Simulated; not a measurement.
# NCH5, BLYP: a self-consistent calculation at fixed positions

Program: an electronic-structure code (development build), plane waves with its own PAW datasets. The system is an isolated atom, molecule or cluster in a periodic box.

## Input

Lengths are in Å, energies in eV and positions fractional. Keys for the starting density, mixing and convergence are left out.

```yaml
crystal:
  lattice:
    - [14.348274, 0.0, 0.0]
    - [0.0, 13.376343, 0.0]
    - [0.0, 0.0, 13.359421]
  atoms:
    - { symbol: "N", position: [0.450066694, 0.494104025, 0.558088719] }
    - { symbol: C, position: [0.545723683, 0.486373531, 0.507513453] }
    - { symbol: H, position: [0.410005115, 0.439796246, 0.526631374] }
    - { symbol: H, position: [0.425369135, 0.560203754, 0.54051161] }
    - { symbol: H, position: [0.563686622, 0.554228707, 0.486183343] }
    - { symbol: H, position: [0.589994885, 0.450294764, 0.559646664] }
    - { symbol: H, position: [0.536850268, 0.443986088, 0.440353336] }
kpoints:
  mp_grid: { grid: [1, 1, 1], shift: [0.0, 0.0, 0.0] }
magnetization:
  spin_polarized: false
scf:
  occupations: { method: fermi_dirac }
  lower_state_search: "off"
hamiltonian:
  pseudopotentials: { kind: paw }
  xc: blyp
basis:
  ecutwfc: 420
```

## Result

- Free energy: -717.3033 eV per cell, -102.4719 eV per atom (its zero depends on the PAW datasets)
- Energy extrapolated to zero smearing: -717.3033 eV per cell
- Valence electrons: 14
- k-points at the start of the run: 1
- Spin: not polarised

Electrons near each atom are the smooth valence density's integral over a sphere (radii in Å: N 1.02, C 1.06, H 0.66). The spheres may overlap, only waves up to 11 Å⁻¹ are summed, and the values aren't ionic charges.

| Atom | Electrons |
|---|---|
| N 1 | 5.41 |
| C 2 | 4.75 |
| H 3 | 0.97 |
| H 4 | 1.04 |
| H 5 | 1.03 |
| H 6 | 0.92 |
| H 7 | 0.92 |

Long-wave Fourier components of the smooth valence density, as its integral over the cell times exp(-iG·r), in electrons:

| h k l | d, Å | Re | Im |
|---|---|---|---|
| 1 0 0 | 14.348 | -12.8 | -0.25 |
| 0 1 0 | 13.376 | -13.4 | -0.84 |
| 0 0 1 | 13.359 | -13.1 | 2.38 |
| 1 1 0 | 9.784 | 12.4 | 1.01 |
| 1 -1 0 | 9.784 | 12.2 | -0.50 |
| 1 0 1 | 9.777 | 12.6 | -1.99 |
| 1 0 -1 | 9.777 | 11.3 | 2.31 |
| 0 1 1 | 9.453 | 12.6 | -1.54 |
| 0 1 -1 | 9.453 | 12.5 | 3.08 |
| 1 1 1 | 7.894 | -12.3 | 1.25 |
| 1 1 -1 | 7.894 | -10.9 | -2.97 |
| 1 -1 1 | 7.894 | -11.9 | 2.60 |
| 1 -1 -1 | 7.894 | -10.8 | -1.54 |
| 2 0 0 | 7.174 | 9.67 | 0.44 |

This state isn't known to be the ground state.
